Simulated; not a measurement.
# F6Ag2Rb2, a composed functional: a self-consistent calculation at fixed positions

Program: an electronic-structure code (development build), plane waves with its own PAW datasets. The cell is a known structure type with other elements put in, at an estimated volume. It was generated, and needn't be a real material.

## Input

Lengths are in Å, energies in eV and positions fractional. Keys for the starting density, mixing and convergence are left out.

```yaml
crystal:
  lattice:
    - [-3.226619, 3.226619, 4.236523]
    - [3.226619, -3.226619, 4.236523]
    - [3.226619, 3.226619, -4.236523]
  atoms:
    - { symbol: F, position: [0.73, 0.23, 0.96] }
    - { symbol: F, position: [0.23, 0.27, 0.5] }
    - { symbol: F, position: [0.27, 0.77, 0.04] }
    - { symbol: F, position: [0.77, 0.73, 0.5] }
    - { symbol: Ag, position: [0.5, 0.0, 0.5] }
    - { symbol: Ag, position: [0.0, 0.5, 0.5] }
    - { symbol: Rb, position: [0.25, 0.25, 0.0] }
    - { symbol: Rb, position: [0.75, 0.75, 0.0] }
    - { symbol: F, position: [0.75, 0.25, 0.5] }
    - { symbol: F, position: [0.25, 0.75, 0.5] }
kpoints:
  mp_grid: { grid: [4, 4, 4], shift: [0.0, 0.0, 0.0] }
magnetization:
  spin_polarized: false
scf:
  occupations: { method: fermi_dirac }
  lower_state_search: "off"
hamiltonian:
  pseudopotentials: { kind: paw }
  xc: { exchange: { pbe: 0.52, rpbe: 0.48 }, correlation: vwn5 }
basis:
  ecutwfc: 420
```

## Result

- Free energy: -26838.3187 eV per cell, -2683.8319 eV per atom (its zero depends on the PAW datasets)
- Energy extrapolated to zero smearing: -26838.2816 eV per cell
- Valence electrons: 98
- k-points at the start of the run: 13
- Spin: not polarised

Electrons near each atom are the smooth valence density's integral over a sphere (radii in Å: F 0.96, Ag 1.40, Rb 1.40). The spheres may overlap, only waves up to 11 Å⁻¹ are summed, and the values aren't ionic charges.

| Atom | Electrons |
|---|---|
| F 1 | 6.68 |
| F 2 | 6.68 |
| F 3 | 6.68 |
| F 4 | 6.68 |
| Ag 5 | 18.00 |
| Ag 6 | 18.00 |
| Rb 7 | 7.45 |
| Rb 8 | 7.45 |
| F 9 | 6.70 |
| F 10 | 6.70 |

Long-wave Fourier components of the smooth valence density, as its integral over the cell times exp(-iG·r), in electrons:

| h k l | d, Å | Re | Im |
|---|---|---|---|
| 0 0 1 | 4.563 | -31.9 | 0.00 |
| 1 -1 0 | 4.563 | -31.9 | 0.00 |
| 1 1 -1 | 4.237 | 31.2 | 0.00 |
| 1 -1 1 | 3.227 | 24.6 | 0.00 |
| 1 -1 -1 | 3.227 | 24.6 | 0.00 |
| 0 2 -1 | 3.105 | -23.6 | 0.00 |
| 1 1 0 | 3.105 | -23.6 | 0.00 |
| 1 1 -2 | 3.105 | -23.6 | 0.00 |
| 2 0 -1 | 3.105 | -23.6 | 0.00 |
| 0 1 1 | 2.732 | 5.09 | 0.00 |
| 0 1 -2 | 2.732 | -5.09 | 0.00 |
| 1 0 1 | 2.732 | -5.09 | 0.00 |
| 1 0 -2 | 2.732 | 5.09 | 0.00 |
| 1 -2 0 | 2.732 | -5.09 | 0.00 |

This state isn't known to be the ground state.
